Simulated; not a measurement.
# O8Ta2In2, PBE with spin-orbit coupling: a self-consistent calculation at fixed positions

Program: an electronic-structure code (development build), plane waves with its own PAW datasets. The cell is strained, with displaced atoms. It was generated, and needn't be a real material.

## Input

Lengths are in Å, energies in eV and positions fractional. Keys for the starting density, mixing and convergence are left out.

```yaml
crystal:
  lattice:
    - [4.919451, 0.155312, 0.012841]
    - [0.185694, 6.135346, -0.031274]
    - [-0.116923, -0.032043, 5.184681]
  atoms:
    - { symbol: O, position: [0.242325, 0.134192, 0.595577] }
    - { symbol: O, position: [0.766993, 0.114861, 0.894009] }
    - { symbol: O, position: [0.754798, 0.882965, 0.3938] }
    - { symbol: O, position: [0.256907, 0.883047, 0.105779] }
    - { symbol: O, position: [0.300695, 0.400749, 0.062493] }
    - { symbol: O, position: [0.721499, 0.403783, 0.444217] }
    - { symbol: O, position: [0.717335, 0.616371, 0.92917] }
    - { symbol: O, position: [0.287798, 0.58956, 0.555331] }
    - { symbol: Ta, position: [0.490043, 0.675252, 0.25171] }
    - { symbol: Ta, position: [0.506829, 0.331119, 0.755004] }
    - { symbol: In, position: [0.99541, 0.183554, 0.238563] }
    - { symbol: In, position: [0.01595, 0.819331, 0.741591] }
kpoints:
  mp_grid: { grid: [4, 3, 4], shift: [0.5, 0.0, 0.5] }
magnetization:
  noncollinear: true
  spin_orbit: true
scf:
  occupations: { method: fermi_dirac }
hamiltonian:
  pseudopotentials: { kind: paw_fr }
  xc: pbe
basis:
  ecutwfc: 420
```

## Result

- Free energy: -35656.0037 eV per cell, -2971.3336 eV per atom (its zero depends on the PAW datasets)
- Energy extrapolated to zero smearing: -35656.0037 eV per cell
- Valence electrons: 100
- k-points at the start of the run: 24
- Spin: spinor wavefunctions, with every site's spin moment under 0.01 μB

Electrons near each atom are the smooth valence density's integral over a sphere (radii in Å: O 0.95, Ta 1.40, In 1.40). The spheres may overlap, only waves up to 11 Å⁻¹ are summed, and the values aren't ionic charges.

| Atom | Electrons |
|---|---|
| O 1 | 5.66 |
| O 2 | 5.73 |
| O 3 | 5.66 |
| O 4 | 5.78 |
| O 5 | 5.75 |
| O 6 | 5.74 |
| O 7 | 5.69 |
| O 8 | 5.78 |
| Ta 9 | 11.78 |
| Ta 10 | 11.67 |
| In 11 | 11.40 |
| In 12 | 11.38 |

Long-wave Fourier components of the smooth valence density, as the integral over the cell of the density times exp(-iG·r), in electrons:

| h k l | d, Å | Re | Im |
|---|---|---|---|
| 0 1 0 | 6.126 | -2.66 | 0.02 |
| 0 0 1 | 5.185 | -0.16 | -0.03 |
| 1 0 0 | 4.912 | -3.13 | -0.61 |
| 0 1 -1 | 3.979 | -1.17 | 0.32 |
| 1 1 0 | 3.953 | 20.1 | -0.26 |
| 0 1 1 | 3.937 | 3.01 | -0.92 |
| 1 -1 0 | 3.722 | 18.2 | 1.20 |
| 1 0 -1 | 3.601 | -0.03 | -0.32 |
| 1 0 1 | 3.532 | -0.98 | 0.78 |
| 1 1 -1 | 3.178 | 24.9 | -1.09 |
| 1 1 1 | 3.110 | -23.1 | 0.00 |
| 0 2 0 | 3.063 | -10.8 | 0.44 |
| 1 -1 -1 | 3.035 | -24.4 | -0.01 |
| 1 -1 1 | 3.012 | 24.2 | 1.38 |

This state isn't known to be the ground state.
